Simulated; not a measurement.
# O3VCu, PBE +U with spin-orbit coupling: a self-consistent calculation at fixed positions

Program: an electronic-structure code (development build), plane waves with its own PAW datasets. The cell is strained, with displaced atoms. It was generated, and needn't be a real material.

## Input

Lengths are in Å, energies in eV and positions fractional. Keys for the starting density, mixing and convergence are left out.

```yaml
crystal:
  lattice:
    - [4.966684, -0.00841, 0.004113]
    - [2.366916, 4.875066, 0.01698]
    - [-2.405791, 1.169788, 4.196199]
  atoms:
    - { symbol: O, position: [0.342441, 0.233727, 0.95981] }
    - { symbol: V, position: [0.228521, 0.925943, 0.841304], spin: 2, spin_axis: [1.0, -0.00169, 0.00083] }
    - { symbol: O, position: [0.013334, 0.751987, 0.575792] }
    - { symbol: O, position: [0.300888, 0.771389, 0.209885] }
    - { symbol: Cu, position: [0.258615, 0.402969, 0.379707], spin: 1, spin_axis: [1.0, -0.00169, 0.00083] }
kpoints:
  mp_grid: { grid: [5, 4, 4], shift: [0.0, 0.5, 0.0] }
magnetization:
  noncollinear: true
  spin_orbit: true
scf:
  occupations: { method: fermi_dirac }
hamiltonian:
  pseudopotentials: { kind: paw_fr }
  xc: pbe
  hubbard:
    projectors: all-electron-ortho-atomic
    sites:
      - { species: Cu, l: d, u_eff: 2.48 }
      - { species: V, l: d, u_eff: 1.93 }
basis:
  ecutwfc: 420
```

## Result

- Free energy: -11233.0372 eV per cell, -2246.6074 eV per atom (its zero depends on the PAW datasets)
- Energy extrapolated to zero smearing: -11232.9893 eV per cell
- Valence electrons: 50
- k-points at the start of the run: 80
- Spin: spinor wavefunctions
- Total spin moment of the cell: about (0.0, 0.0, 0.0) μB

Electrons near each atom are the smooth valence density's integral over a sphere (radii in Å: O 0.95, V 1.40, Cu 1.40). The spheres may overlap, only waves up to 11 Å⁻¹ are summed, and the values aren't ionic charges. The spin moments are the program's own, under a smooth weight round each atom that overlaps its neighbours', so an atom can show some of a neighbour's spin and they needn't add up to the total.

| Atom | Electrons | Spin moment (x, y, z), μB |
|---|---|---|
| O 1 | 5.40 | -0.37, 0.00, 0.00 |
| V 2 | 12.65 | 1.00, 0.00, -0.01 |
| O 3 | 5.49 | -0.27, 0.00, 0.00 |
| O 4 | 5.48 | -0.27, 0.00, 0.00 |
| Cu 5 | 17.85 | -0.18, 0.00, 0.00 |

Eigenvalues of the Hubbard occupation matrices (spin and orbital together):

- V 2 3d: 0.10 0.15 0.19 0.25 0.32 0.33 0.36 0.39 0.41 0.79
- Cu 5 3d: 0.83 0.98 0.98 0.99 0.99 0.99 0.99 1.00 1.00 1.00

Long-wave Fourier components of the smooth valence density, as the integral over the cell of the density times exp(-iG·r), in electrons:

| h k l | d, Å | Re | Im |
|---|---|---|---|
| 0 1 0 | 4.697 | -3.18 | 0.46 |
| 0 0 1 | 4.195 | -4.70 | -4.33 |
| 1 0 -1 | 4.111 | 0.05 | -3.62 |
| 1 1 0 | 4.104 | -2.47 | 11.1 |
| 1 0 0 | 3.769 | 1.12 | -34.4 |
| 0 1 1 | 3.659 | 8.57 | 15.8 |
| 1 1 -1 | 3.637 | -5.19 | -21.2 |
| 0 1 -1 | 2.778 | 18.0 | -12.3 |
| 1 -1 -1 | 2.738 | -22.3 | -7.25 |
| 1 2 0 | 2.682 | 18.9 | -1.32 |
| 1 1 1 | 2.525 | 13.5 | -9.43 |
| 1 0 -2 | 2.488 | -18.2 | 5.63 |
| 2 1 -1 | 2.482 | -13.1 | -0.76 |
| 1 -1 0 | 2.411 | 4.74 | -1.69 |

This state isn't known to be the ground state.
